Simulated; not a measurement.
# Au2Si2Lu, r2SCAN: a self-consistent calculation at fixed positions

Program: an electronic-structure code (development build), plane waves with its own PAW datasets. The cell is a known structure type with other elements put in, then strained and with its atoms displaced. It was generated, and needn't be a real material.

## Input

Lengths are in Å, energies in eV and positions fractional. Keys for the starting density, mixing and convergence are left out.

```yaml
crystal:
  lattice:
    - [-0.026579, 4.222317, -0.050241]
    - [4.285393, -0.026579, -0.003521]
    - [2.133648, 2.158382, -5.044486]
  atoms:
    - { symbol: Au, position: [0.744342, 0.259444, 0.478699] }
    - { symbol: Au, position: [0.187952, 0.732166, 0.532596] }
    - { symbol: Si, position: [0.351596, 0.353526, 0.229221] }
    - { symbol: Si, position: [0.618855, 0.647386, 0.748302] }
    - { symbol: Lu, position: [0.964477, 0.880366, 0.062724] }
kpoints:
  mp_grid: { grid: [5, 5, 4], shift: [0.5, 0.5, 0.5] }
magnetization:
  spin_polarized: false
scf:
  occupations: { method: fermi_dirac }
  lower_state_search: "off"
hamiltonian:
  pseudopotentials: { kind: paw }
  xc: r2scan
basis:
  ecutwfc: 500
```

## Result

- Free energy: -42350.2563 eV per cell, -8470.0513 eV per atom (its zero depends on the PAW datasets)
- Energy extrapolated to zero smearing: -42350.2343 eV per cell
- Valence electrons: 71
- k-points at the start of the run: 50
- Spin: not polarised

Electrons near each atom are the smooth valence density's integral over a sphere (radii in Å: Au 1.40, Si 1.40, Lu 1.40). The spheres may overlap, only waves up to 11 Å⁻¹ are summed, and the values aren't ionic charges.

| Atom | Electrons |
|---|---|
| Au 1 | 18.23 |
| Au 2 | 18.23 |
| Si 3 | 3.67 |
| Si 4 | 3.89 |
| Lu 5 | 22.82 |

Long-wave Fourier components of the smooth valence density, as its integral over the cell times exp(-iG·r), in electrons:

| h k l | d, Å | Re | Im |
|---|---|---|---|
| 0 0 1 | 5.016 | -11.1 | -7.06 |
| 0 1 1 | 3.943 | 12.8 | 6.72 |
| 0 1 0 | 3.938 | 9.48 | 13.4 |
| 1 0 1 | 3.925 | 16.1 | -3.89 |
| 1 0 0 | 3.858 | 21.3 | 5.11 |
| 1 -1 0 | 3.026 | -6.14 | -12.9 |
| 1 1 1 | 2.989 | -6.55 | 4.99 |
| 1 0 2 | 2.652 | 10.8 | -8.83 |
| 0 1 2 | 2.639 | 21.6 | -0.75 |
| 0 1 -1 | 2.634 | 12.6 | 14.6 |
| 1 -1 1 | 2.610 | 29.5 | -9.42 |
| 1 0 -1 | 2.591 | 6.79 | 7.36 |
| 1 1 2 | 2.588 | 35.6 | 6.37 |
| 1 -1 -1 | 2.573 | 34.5 | 2.21 |

This state isn't known to be the ground state.
